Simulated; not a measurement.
# VN2Be2, a composed functional: a self-consistent calculation at fixed positions

Program: an electronic-structure code (development build), plane waves with its own PAW datasets. The cell is a known structure type with other elements put in, at an estimated volume. It was generated, and needn't be a real material.

## Input

Lengths are in Å, energies in eV and positions fractional. Keys for the starting density, mixing and convergence are left out.

```yaml
crystal:
  lattice:
    - [1.436631, 2.488314, 0.0]
    - [-1.436631, 2.488314, 0.0]
    - [0.0, 0.0, 4.946761]
  atoms:
    - { symbol: V, position: [0.0, 0.0, 0.0], spin: 2.0 }
    - { symbol: "N", position: [0.33333, 0.33334, 0.2759] }
    - { symbol: "N", position: [0.66667, 0.66666, 0.7241] }
    - { symbol: Be, position: [0.33333, 0.33334, 0.622] }
    - { symbol: Be, position: [0.66667, 0.66666, 0.378] }
kpoints:
  mp_grid: { grid: [7, 7, 4], shift: [0, 0, 0] }
magnetization:
  spin_polarized: true
scf:
  occupations: { method: fermi_dirac }
hamiltonian:
  pseudopotentials: { kind: paw }
  xc:
    exchange: pbe
    correlation: pbe
    exx: [{ coeff: 0.219, omega: 0.838 }, { coeff: 0.047 }]
basis:
  ecutwfc: 420
```

## Result

- Free energy: -3869.0238 eV per cell, -773.8048 eV per atom (its zero depends on the PAW datasets)
- Energy extrapolated to zero smearing: -3869.0107 eV per cell
- Valence electrons: 27
- k-points at the start of the run: 28
- Spin: collinear
- Total spin moment of the cell: about 1.3 μB

Electrons near each atom are the smooth valence density's integral over a sphere (radii in Å: V 1.40, N 1.02, Be 1.31). The spheres may overlap, only waves up to 11 Å⁻¹ are summed, and the values aren't ionic charges. The spin moments are the program's own, from other spheres that don't overlap.

| Atom | Electrons | Spin moment, μB |
|---|---|---|
| V 1 | 12.86 | 0.98 |
| N 2 | 5.25 | 0.03 |
| N 3 | 5.25 | 0.03 |
| Be 4 | 4.11 | 0.00 |
| Be 5 | 4.11 | 0.00 |

Long-wave Fourier components of the smooth valence density, as its integral over the cell times exp(-iG·r), in electrons:

| h k l | d, Å | Re | Im |
|---|---|---|---|
| 0 0 1 | 4.947 | 7.56 | 0.00 |
| 1 1 0 | 2.488 | 3.92 | 0.00 |
| 0 1 0 | 2.488 | 3.92 | 0.00 |
| 1 0 0 | 2.488 | 3.92 | 0.00 |
| 0 0 2 | 2.473 | 1.74 | 0.00 |
| 1 1 1 | 2.223 | 11.1 | 0.00 |
| 1 1 -1 | 2.223 | 3.02 | 0.00 |
| 0 1 1 | 2.223 | 3.02 | 0.00 |
| 0 1 -1 | 2.223 | 11.1 | 0.00 |
| 1 0 1 | 2.223 | 3.02 | 0.00 |
| 1 0 -1 | 2.223 | 11.1 | 0.00 |
| 0 1 2 | 1.754 | 7.28 | 0.00 |
| 0 1 -2 | 1.754 | 5.35 | 0.00 |
| 1 0 2 | 1.754 | 7.28 | 0.00 |

This state isn't known to be the ground state.
